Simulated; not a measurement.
# Se2P2Hf2, a composed functional: a self-consistent calculation at fixed positions

Program: an electronic-structure code (development build), plane waves with its own PAW datasets. The cell is a known structure type with other elements put in, at an estimated volume. It was generated, and needn't be a real material.

## Input

Lengths are in Å, energies in eV and positions fractional. Keys for the starting density, mixing and convergence are left out.

```yaml
crystal:
  lattice:
    - [3.671697, 0.0, 0.0]
    - [0.0, 3.671697, 0.0]
    - [0.0, 0.0, 8.159327]
  atoms:
    - { symbol: Se, position: [0.0, 0.5, 0.618] }
    - { symbol: Se, position: [0.5, 0.0, 0.382] }
    - { symbol: P, position: [0.0, 0.0, 0.0] }
    - { symbol: P, position: [0.5, 0.5, 0.0] }
    - { symbol: Hf, position: [0.0, 0.5, 0.267] }
    - { symbol: Hf, position: [0.5, 0.0, 0.733] }
kpoints:
  mp_grid: { grid: [5, 5, 3], shift: [0.5, 0.5, 0.5] }
magnetization:
  spin_polarized: false
scf:
  occupations: { method: fermi_dirac }
  lower_state_search: "off"
hamiltonian:
  pseudopotentials: { kind: paw }
  xc:
    exchange: { pbe: { weight: 1.0, kappa: 0.657, mu: 0.1116 } }
    correlation: { pbe: { weight: 1.0, beta: 0.0478 } }
basis:
  ecutwfc: 420
```

## Result

- Free energy: -43467.6343 eV per cell, -7244.6057 eV per atom (its zero depends on the PAW datasets)
- Energy extrapolated to zero smearing: -43467.5907 eV per cell
- Valence electrons: 94
- k-points at the start of the run: 12
- Spin: not polarised

Electrons near each atom are the smooth valence density's integral over a sphere (radii in Å: Se 1.40, P 1.39, Hf 1.40). The spheres may overlap, only waves up to 11 Å⁻¹ are summed, and the values aren't ionic charges.

| Atom | Electrons |
|---|---|
| Se 1 | 15.22 |
| Se 2 | 15.22 |
| P 3 | 4.55 |
| P 4 | 4.55 |
| Hf 5 | 23.93 |
| Hf 6 | 23.93 |

Long-wave Fourier components of the smooth valence density, as its integral over the cell times exp(-iG·r), in electrons:

| h k l | d, Å | Re | Im |
|---|---|---|---|
| 0 0 1 | 8.159 | -18.6 | 0.00 |
| 0 0 2 | 4.080 | -31.9 | 0.00 |
| 0 1 1 | 3.348 | 0.00 | 21.2 |
| 0 1 -1 | 3.348 | 0.00 | -21.2 |
| 1 0 1 | 3.348 | 0.00 | -21.2 |
| 1 0 -1 | 3.348 | 0.00 | 21.2 |
| 0 1 2 | 2.729 | 0.00 | 13.5 |
| 0 1 -2 | 2.729 | 0.00 | -13.5 |
| 1 0 2 | 2.729 | 0.00 | -13.5 |
| 1 0 -2 | 2.729 | 0.00 | 13.5 |
| 0 0 3 | 2.720 | 25.1 | 0.00 |
| 1 1 0 | 2.596 | -48.5 | 0.00 |
| 1 -1 0 | 2.596 | -48.5 | 0.00 |
| 1 1 1 | 2.474 | 19.2 | 0.00 |

This state isn't known to be the ground state.
